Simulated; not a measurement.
# Bi2O2I2, r2SCAN: a self-consistent calculation at fixed positions

Program: an electronic-structure code (development build), plane waves with its own PAW datasets. The cell matches entry 9009164 of the Crystallography Open Database, at 0.975 times its volume per atom.

## Input

Lengths are in Å, energies in eV and positions fractional. Keys for the starting density, mixing and convergence are left out.

```yaml
crystal:
  lattice:
    - [3.95134564, 0.0, 0.0]
    - [0.0, 3.95134564, 0.0]
    - [0.0, 0.0, 9.05190323]
  atoms:
    - { symbol: Bi, position: [0.0, 0.5, 0.132] }
    - { symbol: Bi, position: [0.5, 0.0, 0.868] }
    - { symbol: O, position: [0.0, 0.0, 0.0] }
    - { symbol: O, position: [0.5, 0.5, 0.0] }
    - { symbol: I, position: [0.0, 0.5, 0.668] }
    - { symbol: I, position: [0.5, 0.0, 0.332] }
kpoints:
  mp_grid: { grid: [5, 5, 2], shift: [0.5, 0.5, 0.5] }
magnetization:
  spin_polarized: false
scf:
  occupations: { method: methfessel_paxton, width: 0.0191 }
  lower_state_search: "off"
hamiltonian:
  pseudopotentials: { kind: paw }
  xc: r2scan
basis:
  ecutwfc: 500
```

## Result

- Free energy: -41016.3084 eV per cell, -6836.0514 eV per atom (its zero depends on the PAW datasets)
- Energy extrapolated to zero smearing: -41016.3084 eV per cell
- Valence electrons: 76
- k-points at the start of the run: 6
- Spin: not polarised

Electrons near each atom are the smooth valence density's integral over a sphere (radii in Å: Bi 1.40, O 0.95, I 1.40). The spheres may overlap, only waves up to 11 Å⁻¹ are summed, and the values aren't ionic charges.

| Atom | Electrons |
|---|---|
| Bi 1 | 12.63 |
| Bi 2 | 12.63 |
| O 3 | 5.71 |
| O 4 | 5.71 |
| I 5 | 15.13 |
| I 6 | 15.13 |

Long-wave Fourier components of the smooth valence density, as its integral over the cell times exp(-iG·r), in electrons:

| h k l | d, Å | Re | Im |
|---|---|---|---|
| 0 0 1 | 9.052 | 14.4 | 0.00 |
| 0 0 2 | 4.526 | -4.96 | 0.00 |
| 0 1 1 | 3.621 | 0.00 | -6.70 |
| 0 1 -1 | 3.621 | 0.00 | 6.70 |
| 1 0 1 | 3.621 | 0.00 | 6.70 |
| 1 0 -1 | 3.621 | 0.00 | -6.70 |
| 0 0 3 | 3.017 | 16.7 | 0.00 |
| 0 1 2 | 2.977 | 0.00 | 32.7 |
| 0 1 -2 | 2.977 | 0.00 | -32.7 |
| 1 0 2 | 2.977 | 0.00 | -32.7 |
| 1 0 -2 | 2.977 | 0.00 | 32.7 |
| 1 1 0 | 2.794 | -24.8 | 0.00 |
| 1 -1 0 | 2.794 | -24.8 | 0.00 |
| 1 1 1 | 2.670 | 7.97 | 0.00 |

This state isn't known to be the ground state.
